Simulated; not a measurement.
# Br3In2O6, a composed functional: a self-consistent calculation at fixed positions

Program: an electronic-structure code (development build), plane waves with its own PAW datasets. The cell is a known structure type with other elements put in, at an estimated volume. It was generated, and needn't be a real material.

## Input

Lengths are in Å, energies in eV and positions fractional. Keys for the starting density, mixing and convergence are left out.

```yaml
crystal:
  lattice:
    - [0.0, 4.03306, 0.0]
    - [4.03306, 0.0, 0.0]
    - [2.01653, 2.01653, -10.432086]
  atoms:
    - { symbol: Br, position: [0.5, 0.5, 0.0] }
    - { symbol: In, position: [0.10234, 0.10234, 0.79532] }
    - { symbol: In, position: [0.89766, 0.89766, 0.20468] }
    - { symbol: O, position: [0.1976, 0.1976, 0.6048] }
    - { symbol: O, position: [0.8024, 0.8024, 0.3952] }
    - { symbol: Br, position: [0.68335, 0.68335, 0.6333] }
    - { symbol: Br, position: [0.31665, 0.31665, 0.3667] }
    - { symbol: O, position: [0.0833, 0.5833, 0.8334] }
    - { symbol: O, position: [0.5833, 0.0833, 0.8334] }
    - { symbol: O, position: [0.9167, 0.4167, 0.1666] }
    - { symbol: O, position: [0.4167, 0.9167, 0.1666] }
kpoints:
  mp_grid: { grid: [5, 5, 2], shift: [0.0, 0.0, 0.0] }
magnetization:
  spin_polarized: false
scf:
  occupations: { method: fermi_dirac }
  lower_state_search: "off"
hamiltonian:
  pseudopotentials: { kind: paw }
  xc: { exchange: r2scan, correlation: pbe }
basis:
  ecutwfc: 500
```

## Result

- Free energy: -22993.2091 eV per cell, -2090.2917 eV per atom (its zero depends on the PAW datasets)
- Energy extrapolated to zero smearing: -22993.0216 eV per cell
- Valence electrons: 83
- k-points at the start of the run: 18
- Spin: not polarised

Electrons near each atom are the smooth valence density's integral over a sphere (radii in Å: Br 1.40, In 1.40, O 0.95). The spheres may overlap, only waves up to 11 Å⁻¹ are summed, and the values aren't ionic charges.

| Atom | Electrons |
|---|---|
| Br 1 | 5.66 |
| In 2 | 11.92 |
| In 3 | 11.92 |
| O 4 | 5.43 |
| O 5 | 5.43 |
| Br 6 | 5.68 |
| Br 7 | 5.68 |
| O 8 | 5.59 |
| O 9 | 5.59 |
| O 10 | 5.59 |
| O 11 | 5.59 |

Long-wave Fourier components of the smooth valence density, as its integral over the cell times exp(-iG·r), in electrons:

| h k l | d, Å | Re | Im |
|---|---|---|---|
| 0 0 1 | 10.432 | 7.07 | 0.00 |
| 0 0 2 | 5.216 | -21.7 | 0.00 |
| 0 1 0 | 3.960 | 10.4 | 0.00 |
| 0 1 1 | 3.960 | 10.4 | 0.00 |
| 1 0 0 | 3.960 | 10.4 | 0.00 |
| 1 0 1 | 3.960 | 10.4 | 0.00 |
| 0 1 2 | 3.489 | -10.8 | 0.00 |
| 0 1 -1 | 3.489 | -10.8 | 0.00 |
| 1 0 2 | 3.489 | -10.8 | 0.00 |
| 1 0 -1 | 3.489 | -10.8 | 0.00 |
| 0 0 3 | 3.477 | -19.2 | 0.00 |
| 0 1 3 | 2.900 | -13.0 | 0.00 |
| 0 1 -2 | 2.900 | -13.0 | 0.00 |
| 1 0 3 | 2.900 | -13.0 | 0.00 |

This state isn't known to be the ground state.
